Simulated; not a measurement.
# YbOs2Si2, PBE with spin-orbit coupling: a self-consistent calculation at fixed positions

Program: an electronic-structure code (development build), plane waves with its own PAW datasets. The cell is strained, with displaced atoms. It was generated, and needn't be a real material.

## Input

Lengths are in Å, energies in eV and positions fractional. Keys for the starting density, mixing and convergence are left out.

```yaml
crystal:
  lattice:
    - [0.003469, 4.186625, 0.021638]
    - [4.207743, 0.003469, 0.025198]
    - [2.076166, 2.069767, -4.781481]
  atoms:
    - { symbol: Yb, position: [0.958285, 0.008258, 0.02318], spin: 1, spin_axis: [-0.17541, -0.97206, -0.15599] }
    - { symbol: Os, position: [0.756358, 0.236299, 0.517603], spin: 2, spin_axis: [-0.17541, -0.97206, -0.15599] }
    - { symbol: Os, position: [0.283998, 0.824723, 0.469187], spin: 2, spin_axis: [-0.17541, -0.97206, -0.15599] }
    - { symbol: Si, position: [0.366962, 0.444633, 0.249934] }
    - { symbol: Si, position: [0.611919, 0.695498, 0.731559] }
kpoints:
  mp_grid: { grid: [5, 5, 4], shift: [0.0, 0.5, 0.5] }
magnetization:
  noncollinear: true
  spin_orbit: true
scf:
  occupations: { method: fermi_dirac, width: 0.0237 }
hamiltonian:
  pseudopotentials: { kind: paw_fr }
  xc: pbe
basis:
  ecutwfc: 420
```

## Result

- Free energy: -37911.9268 eV per cell, -7582.3854 eV per atom (its zero depends on the PAW datasets)
- Energy extrapolated to zero smearing: -37911.9207 eV per cell
- Valence electrons: 64
- k-points at the start of the run: 100
- Spin: spinor wavefunctions
- Total spin moment of the cell: about (0.0, 0.0, 0.0) μB

Electrons near each atom are the smooth valence density's integral over a sphere (radii in Å: Yb 1.40, Os 1.40, Si 1.40). The spheres may overlap, only waves up to 11 Å⁻¹ are summed, and the values aren't ionic charges. The spin moments are the program's own, under a smooth weight round each atom that overlaps its neighbours', so an atom can show some of a neighbour's spin and they needn't add up to the total.

| Atom | Electrons | Spin moment (x, y, z), μB |
|---|---|---|
| Yb 1 | 22.06 | 0.00, 0.01, -0.01 |
| Os 2 | 15.20 | 0.00, 0.00, 0.00 |
| Os 3 | 15.19 | 0.00, 0.00, 0.00 |
| Si 4 | 4.07 | 0.00, 0.00, 0.00 |
| Si 5 | 4.35 | 0.00, 0.00, 0.00 |

Long-wave Fourier components of the smooth valence density, as its integral over the cell times exp(-iG·r), in electrons:

| h k l | d, Å | Re | Im |
|---|---|---|---|
| 0 0 1 | 4.804 | -5.45 | -4.00 |
| 0 1 0 | 3.872 | 22.4 | -1.00 |
| 1 0 0 | 3.853 | 13.3 | 4.93 |
| 0 1 1 | 3.837 | 13.2 | -2.30 |
| 1 0 1 | 3.823 | 14.6 | 1.99 |
| 1 1 1 | 2.970 | 1.32 | 5.21 |
| 1 -1 0 | 2.965 | -0.34 | 5.06 |
| 0 1 -1 | 2.563 | 9.38 | 2.33 |
| 1 0 -1 | 2.557 | 18.0 | 5.23 |
| 1 1 0 | 2.545 | 27.6 | -1.28 |
| 0 1 2 | 2.534 | 14.3 | -5.21 |
| 1 0 2 | 2.531 | 18.8 | -0.38 |
| 1 -1 1 | 2.525 | 28.1 | 3.78 |
| 1 -1 -1 | 2.522 | 27.8 | 6.69 |

This state isn't known to be the ground state.
